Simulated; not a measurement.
# Cu2ZnAuS4, r2SCAN: a self-consistent calculation at fixed positions

Program: an electronic-structure code (development build), plane waves with its own PAW datasets. The cell is a known structure type with other elements put in, then strained and with its atoms displaced. It was generated, and needn't be a real material.

## Input

Lengths are in Å, energies in eV and positions fractional. Keys for the starting density, mixing and convergence are left out.

```yaml
crystal:
  lattice:
    - [0.036605, 5.391394, 0.087948]
    - [5.34391, 0.036605, 0.034397]
    - [2.655919, 2.626203, -5.422753]
  atoms:
    - { symbol: Cu, position: [0.966614, 0.944099, 0.016223] }
    - { symbol: Cu, position: [0.770126, 0.303021, 0.498033] }
    - { symbol: Zn, position: [0.230312, 0.749811, 0.510729] }
    - { symbol: Au, position: [0.530112, 0.496764, 0.0138] }
    - { symbol: S, position: [0.354659, 0.91025, 0.754243] }
    - { symbol: S, position: [0.088159, 0.125041, 0.264724] }
    - { symbol: S, position: [0.857704, 0.389853, 0.736603] }
    - { symbol: S, position: [0.606494, 0.618304, 0.278091] }
kpoints:
  mp_grid: { grid: [4, 4, 4], shift: [0.0, 0.0, 0.0] }
magnetization:
  spin_polarized: false
scf:
  occupations: { method: tetrahedron }
  lower_state_search: "off"
hamiltonian:
  pseudopotentials: { kind: paw }
  xc: r2scan
basis:
  ecutwfc: 500
```

## Result

- Free energy: -33376.4000 eV per cell, -4172.0500 eV per atom (its zero depends on the PAW datasets)
- Valence electrons: 93
- k-points at the start of the run: 36
- Spin: not polarised

Electrons near each atom are the smooth valence density's integral over a sphere (radii in Å: Cu 1.40, Zn 1.40, Au 1.40, S 1.32). The spheres may overlap, only waves up to 11 Å⁻¹ are summed, and the values aren't ionic charges.

| Atom | Electrons |
|---|---|
| Cu 1 | 18.62 |
| Cu 2 | 19.01 |
| Zn 3 | 11.42 |
| Au 4 | 18.02 |
| S 5 | 5.33 |
| S 6 | 5.30 |
| S 7 | 5.68 |
| S 8 | 5.64 |

Long-wave Fourier components of the smooth valence density, as its integral over the cell times exp(-iG·r), in electrons:

| h k l | d, Å | Re | Im |
|---|---|---|---|
| 0 0 1 | 5.481 | 4.03 | -2.58 |
| 1 0 0 | 4.899 | 5.03 | 13.4 |
| 0 1 0 | 4.827 | -4.91 | -0.89 |
| 0 1 1 | 4.780 | 6.45 | 11.5 |
| 1 0 1 | 4.776 | -0.19 | -1.55 |
| 1 1 1 | 3.820 | 3.93 | 9.38 |
| 1 -1 0 | 3.769 | 4.52 | -10.4 |
| 1 1 0 | 3.182 | 47.5 | -11.0 |
| 1 -1 -1 | 3.126 | 46.8 | 13.1 |
| 1 1 2 | 3.088 | 47.2 | 5.56 |
| 1 -1 1 | 3.086 | 50.3 | -14.0 |
| 1 0 -1 | 3.071 | -1.85 | -0.69 |
| 0 1 -1 | 3.034 | 7.18 | 10.2 |
| 0 1 2 | 2.999 | -1.36 | -1.02 |

This state isn't known to be the ground state.
